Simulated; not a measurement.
# OPa, r2SCAN: a self-consistent calculation at fixed positions

Program: an electronic-structure code (development build), plane waves with its own PAW datasets. The cell matches entry 2311026 of the Crystallography Open Database, at 0.949 times its volume per atom.

## Input

Lengths are in Å, energies in eV and positions fractional. Keys for the starting density, mixing and convergence are left out.

```yaml
crystal:
  lattice:
    - [0.0, 2.437165, 2.437165]
    - [2.437165, 0.0, 2.437165]
    - [2.437165, 2.437165, 0.0]
  atoms:
    - { symbol: O, position: [0.0, 0.0, 0.0] }
    - { symbol: Pa, position: [0.5, 0.5, 0.5] }
kpoints:
  mp_grid: { grid: [6, 6, 6], shift: [0.0, 0.0, 0.0] }
magnetization:
  spin_polarized: false
scf:
  occupations: { method: fermi_dirac, width: 0.0159 }
  lower_state_search: "off"
hamiltonian:
  pseudopotentials: { kind: paw }
  xc: r2scan
basis:
  ecutwfc: 500
```

## Result

- Free energy: -14228.6423 eV per cell, -7114.3211 eV per atom (its zero depends on the PAW datasets)
- Energy extrapolated to zero smearing: -14228.6384 eV per cell
- Valence electrons: 19
- k-points at the start of the run: 16
- Spin: not polarised

Electrons near each atom are the smooth valence density's integral over a sphere (radii in Å: O 0.95, Pa 1.40). The spheres may overlap, only waves up to 11 Å⁻¹ are summed, and the values aren't ionic charges.

| Atom | Electrons |
|---|---|
| O 1 | 5.79 |
| Pa 2 | 9.96 |

Long-wave Fourier components of the smooth valence density, as its integral over the cell times exp(-iG·r), in electrons:

| h k l | d, Å | Re | Im |
|---|---|---|---|
| 1 1 1 | 2.814 | 0.05 | 0.00 |
| 0 0 1 | 2.814 | 0.05 | 0.00 |
| 0 1 0 | 2.814 | 0.05 | 0.00 |
| 1 0 0 | 2.814 | 0.05 | 0.00 |
| 0 1 1 | 2.437 | 6.74 | 0.00 |
| 1 0 1 | 2.437 | 6.74 | 0.00 |
| 1 1 0 | 2.437 | 6.74 | 0.00 |
| 1 2 1 | 1.723 | 3.25 | 0.00 |
| 2 1 1 | 1.723 | 3.25 | 0.00 |
| 0 1 -1 | 1.723 | 3.25 | 0.00 |
| 1 0 -1 | 1.723 | 3.25 | 0.00 |
| 1 1 2 | 1.723 | 3.25 | 0.00 |
| 1 -1 0 | 1.723 | 3.25 | 0.00 |
| 0 1 2 | 1.470 | 1.57 | 0.00 |

This state isn't known to be the ground state.
